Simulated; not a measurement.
# Mg2Te2, HSE06: a self-consistent calculation at fixed positions

Program: an electronic-structure code (development build), plane waves with its own PAW datasets. The cell is strained, with displaced atoms. It was generated, and needn't be a real material.

## Input

Lengths are in Å, energies in eV and positions fractional. Keys for the starting density, mixing and convergence are left out.

```yaml
crystal:
  lattice:
    - [2.241467, 3.920652, -0.029467]
    - [-2.254655, 3.928266, -0.036006]
    - [0.010605, -0.061301, 7.170738]
  atoms:
    - { symbol: Mg, position: [0.334869, 0.317272, 0.995629] }
    - { symbol: Mg, position: [0.655934, 0.668244, 0.486441] }
    - { symbol: Te, position: [0.273721, 0.385287, 0.349794] }
    - { symbol: Te, position: [0.670359, 0.676295, 0.904576] }
kpoints:
  mp_grid: { grid: [3, 3, 2], shift: [0, 0, 0] }
magnetization:
  spin_polarized: false
scf:
  occupations: { method: gaussian, width: 0.0455 }
hamiltonian:
  pseudopotentials: { kind: paw }
  xc: hse06
basis:
  ecutwfc: 420
```

## Result

The hybrid ran on the mesh above. Its free energy and density were then corrected to a 5×5×3 mesh, by adding the change that a PBE run showed between the two meshes.

- Free energy: -17820.4029 eV per cell, -4455.1007 eV per atom (its zero depends on the PAW datasets)
- Valence electrons: 52
- k-points at the start of the run: 10
- Spin: not polarised

Electrons near each atom are the smooth valence density's integral over a sphere (radii in Å: Mg 1.40, Te 1.40). The spheres may overlap, only waves up to 11 Å⁻¹ are summed, and the values aren't ionic charges.

| Atom | Electrons |
|---|---|
| Mg 1 | 9.13 |
| Mg 2 | 8.86 |
| Te 3 | 14.33 |
| Te 4 | 14.31 |

Long-wave Fourier components of the smooth valence density, as its integral over the cell times exp(-iG·r), in electrons:

| h k l | d, Å | Re | Im |
|---|---|---|---|
| 0 0 1 | 7.170 | 3.50 | -4.07 |
| 1 1 0 | 3.924 | -20.9 | -0.33 |
| 0 1 0 | 3.907 | -20.8 | 2.38 |
| 1 0 0 | 3.896 | -15.5 | -1.57 |
| 0 0 2 | 3.585 | 15.6 | 22.2 |
| 1 1 -1 | 3.467 | -14.0 | -1.09 |
| 0 1 -1 | 3.446 | 11.6 | -5.37 |
| 1 0 -1 | 3.432 | 10.1 | 2.51 |
| 1 1 1 | 3.418 | 8.72 | 1.78 |
| 0 1 1 | 3.415 | -8.84 | 2.58 |
| 1 0 1 | 3.415 | -15.9 | -0.19 |
| 1 1 -2 | 2.669 | -7.67 | 4.39 |
| 0 1 -2 | 2.656 | -3.00 | 14.2 |
| 1 0 -2 | 2.646 | -8.48 | 10.6 |

This state isn't known to be the ground state.
